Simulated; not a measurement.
# BeTe, PBE: a self-consistent calculation at fixed positions

Program: an electronic-structure code (development build), plane waves with its own PAW datasets. The cell is a known structure type with other elements put in, at an estimated volume. It was generated, and needn't be a real material.

## Input

Lengths are in Å, energies in eV and positions fractional. Keys for the starting density, mixing and convergence are left out.

```yaml
crystal:
  lattice:
    - [0.0, 2.740535, 2.740535]
    - [2.740535, 0.0, 2.740535]
    - [2.740535, 2.740535, 0.0]
  atoms:
    - { symbol: Be, position: [0.0, 0.0, 0.0] }
    - { symbol: Te, position: [0.25, 0.25, 0.25] }
kpoints:
  mp_grid: { grid: [6, 6, 6], shift: [0.0, 0.0, 0.0] }
magnetization:
  spin_polarized: false
scf:
  occupations: { method: fermi_dirac }
  lower_state_search: "off"
hamiltonian:
  pseudopotentials: { kind: paw }
  xc: pbe
basis:
  ecutwfc: 420
```

## Result

- Free energy: -7073.3552 eV per cell, -3536.6776 eV per atom (its zero depends on the PAW datasets)
- Energy extrapolated to zero smearing: -7073.3552 eV per cell
- Valence electrons: 18
- k-points at the start of the run: 16
- Spin: not polarised

Electrons near each atom are the smooth valence density's integral over a sphere (radii in Å: Be 1.31, Te 1.40). The spheres may overlap, only waves up to 11 Å⁻¹ are summed, and the values aren't ionic charges.

| Atom | Electrons |
|---|---|
| Be 1 | 2.14 |
| Te 2 | 14.36 |

Long-wave Fourier components of the smooth valence density, as its integral over the cell times exp(-iG·r), in electrons:

| h k l | d, Å | Re | Im |
|---|---|---|---|
| 0 0 1 | 3.164 | 0.68 | -9.86 |
| 0 1 0 | 3.164 | 0.68 | -9.86 |
| 1 0 0 | 3.164 | 0.68 | -9.86 |
| 1 1 1 | 3.164 | 0.68 | 9.86 |
| 0 1 1 | 2.740 | -8.23 | 0.00 |
| 1 0 1 | 2.740 | -8.23 | 0.00 |
| 1 1 0 | 2.740 | -8.23 | 0.00 |
| 0 1 -1 | 1.938 | 5.73 | 0.00 |
| 1 0 -1 | 1.938 | 5.73 | 0.00 |
| 1 1 2 | 1.938 | 5.73 | 0.00 |
| 1 2 1 | 1.938 | 5.73 | 0.00 |
| 1 -1 0 | 1.938 | 5.73 | 0.00 |
| 2 1 1 | 1.938 | 5.73 | 0.00 |
| 0 1 2 | 1.653 | -0.10 | 4.45 |

This state isn't known to be the ground state.
